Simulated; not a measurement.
# O6Ba2B2Ca, a composed functional: a self-consistent calculation at fixed positions

Program: an electronic-structure code (development build), plane waves with its own PAW datasets. The cell is a slab in vacuum. It was generated, and needn't be a real material.

## Input

Lengths are in Å, energies in eV and positions fractional. Keys for the starting density, mixing and convergence are left out.

```yaml
crystal:
  lattice:
    - [5.57424, 0.0, 0.0]
    - [-2.820609, 4.710757, 0.0]
    - [0.0, 0.0, 20.90215312]
  atoms:
    - { symbol: O, position: [0.363933, 0.259867, 0.45143514] }
    - { symbol: O, position: [0.921196, 0.38318, 0.55152117] }
    - { symbol: Ba, position: [0.464158, 0.448698, 0.59334333] }
    - { symbol: Ba, position: [0.868158, 0.208371, 0.40665667] }
    - { symbol: O, position: [0.34975, 0.669729, 0.42627297] }
    - { symbol: O, position: [0.521512, 0.984651, 0.57932658] }
    - { symbol: O, position: [0.929041, 0.954922, 0.57667172] }
    - { symbol: O, position: [0.794445, 0.685319, 0.42913983] }
    - { symbol: B, position: [0.51139, 0.534834, 0.43025347] }
    - { symbol: B, position: [0.803531, 0.124448, 0.57204896] }
    - { symbol: Ca, position: [0.150811, 0.826419, 0.5020806] }
kpoints:
  mp_grid: { grid: [4, 4, 1], shift: [0.5, 0.5, 0.0] }
magnetization:
  spin_polarized: false
scf:
  occupations: { method: fermi_dirac }
  lower_state_search: "off"
hamiltonian:
  pseudopotentials: { kind: paw }
  xc: { exchange: r2scan, correlation: pbesol }
efield:
  axis: 3
  dipole_correction: true
basis:
  ecutwfc: 500
```

## Result

- Free energy: -17524.8752 eV per cell, -1593.1705 eV per atom (its zero depends on the PAW datasets)
- Energy extrapolated to zero smearing: -17524.8752 eV per cell
- Valence electrons: 72
- k-points at the start of the run: 8
- Spin: not polarised

Electrons near each atom are the smooth valence density's integral over a sphere (radii in Å: O 0.95, Ba 1.40, B 1.15, Ca 1.40). The spheres may overlap, only waves up to 11 Å⁻¹ are summed, and the values aren't ionic charges.

| Atom | Electrons |
|---|---|
| O 1 | 5.90 |
| O 2 | 5.97 |
| Ba 3 | 7.34 |
| Ba 4 | 7.34 |
| O 5 | 5.86 |
| O 6 | 5.92 |
| O 7 | 5.87 |
| O 8 | 5.92 |
| B 9 | 5.29 |
| B 10 | 5.66 |
| Ca 11 | 8.60 |

Long-wave Fourier components of the smooth valence density, as the integral over the cell of the density times exp(-iG·r), in electrons:

| h k l | d, Å | Re | Im |
|---|---|---|---|
| 0 0 1 | 20.902 | -64.2 | 0.68 |
| 0 0 2 | 10.451 | 43.6 | -1.00 |
| 0 0 3 | 6.967 | -17.4 | 0.76 |
| 0 0 4 | 5.226 | -6.22 | -0.01 |
| 1 -1 0 | 4.812 | 1.44 | 1.43 |
| 1 0 0 | 4.782 | 0.32 | 1.31 |
| 0 1 0 | 4.711 | 0.46 | 0.95 |
| 1 -1 1 | 4.690 | 0.05 | -0.07 |
| 1 -1 -1 | 4.690 | -1.66 | -0.09 |
| 1 0 1 | 4.662 | -1.72 | -1.42 |
| 1 0 -1 | 4.662 | -0.19 | 0.95 |
| 0 1 1 | 4.596 | 0.87 | 2.09 |
| 0 1 -1 | 4.596 | -2.09 | -5.09 |
| 1 -1 2 | 4.371 | -1.65 | -2.19 |

This state isn't known to be the ground state.
